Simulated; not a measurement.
# Zn2CuSb2O8, a composed functional: a self-consistent calculation at fixed positions

Program: an electronic-structure code (development build), plane waves with its own PAW datasets. The cell is a known structure type with other elements put in, at an estimated volume. It was generated, and needn't be a real material.

## Input

Lengths are in Å, energies in eV and positions fractional. Keys for the starting density, mixing and convergence are left out.

```yaml
crystal:
  lattice:
    - [5.17275052, 0.0, 0.0]
    - [0.47851491, 6.84303053, 0.0]
    - [-2.06119359, -1.79080785, 4.64276143]
  atoms:
    - { symbol: Zn, position: [0.2285, 0.1858, 0.7347] }
    - { symbol: Zn, position: [0.7715, 0.8142, 0.2653] }
    - { symbol: Cu, position: [0.5, 0.5, 0.5] }
    - { symbol: Sb, position: [0.8652, 0.275, 0.1384] }
    - { symbol: Sb, position: [0.1348, 0.725, 0.8616] }
    - { symbol: O, position: [0.1774, 0.3353, 0.1255] }
    - { symbol: O, position: [0.8226, 0.6647, 0.8745] }
    - { symbol: O, position: [0.9097, 0.1217, 0.3352] }
    - { symbol: O, position: [0.0903, 0.8783, 0.6648] }
    - { symbol: O, position: [0.6455, 0.1573, 0.8019] }
    - { symbol: O, position: [0.3545, 0.8427, 0.1981] }
    - { symbol: O, position: [0.728, 0.5055, 0.292] }
    - { symbol: O, position: [0.272, 0.4945, 0.708] }
kpoints:
  mp_grid: { grid: [4, 3, 4], shift: [0.5, 0.5, 0.0] }
magnetization:
  spin_polarized: false
scf:
  occupations: { method: fermi_dirac, width: 0.022 }
  lower_state_search: "off"
hamiltonian:
  pseudopotentials: { kind: paw }
  xc: { exchange: r2scan, correlation: pbesol }
basis:
  ecutwfc: 500
```

## Result

- Free energy: -30863.9234 eV per cell, -2374.1480 eV per atom (its zero depends on the PAW datasets)
- Energy extrapolated to zero smearing: -30863.9172 eV per cell
- Valence electrons: 121
- k-points at the start of the run: 24
- Spin: not polarised

Electrons near each atom are the smooth valence density's integral over a sphere (radii in Å: Zn 1.40, Cu 1.40, Sb 1.40, O 0.95). The spheres may overlap, only waves up to 11 Å⁻¹ are summed, and the values aren't ionic charges.

| Atom | Electrons |
|---|---|
| Zn 1 | 11.28 |
| Zn 2 | 11.28 |
| Cu 3 | 18.78 |
| Sb 4 | 16.04 |
| Sb 5 | 16.04 |
| O 6 | 5.93 |
| O 7 | 5.93 |
| O 8 | 5.98 |
| O 9 | 5.98 |
| O 10 | 5.98 |
| O 11 | 5.98 |
| O 12 | 5.93 |
| O 13 | 5.93 |

Long-wave Fourier components of the smooth valence density, as its integral over the cell times exp(-iG·r), in electrons:

| h k l | d, Å | Re | Im |
|---|---|---|---|
| 0 1 0 | 6.385 | -15.7 | 0.00 |
| 1 0 0 | 4.764 | 6.89 | 0.00 |
| 0 0 1 | 4.643 | -1.21 | 0.00 |
| 0 1 -1 | 4.630 | 13.2 | 0.00 |
| 1 0 -1 | 4.236 | -9.48 | 0.00 |
| 1 1 -1 | 4.045 | 5.88 | 0.00 |
| 1 -1 0 | 3.970 | 15.9 | 0.00 |
| 1 1 0 | 3.683 | 16.8 | 0.00 |
| 0 1 1 | 3.241 | 7.99 | 0.00 |
| 0 2 -1 | 3.228 | -54.3 | 0.00 |
| 0 2 0 | 3.192 | -12.9 | 0.00 |
| 1 -1 -1 | 3.172 | -44.3 | 0.00 |
| 1 2 -1 | 2.942 | 21.0 | 0.00 |
| 1 -1 1 | 2.883 | -9.55 | 0.00 |

This state isn't known to be the ground state.
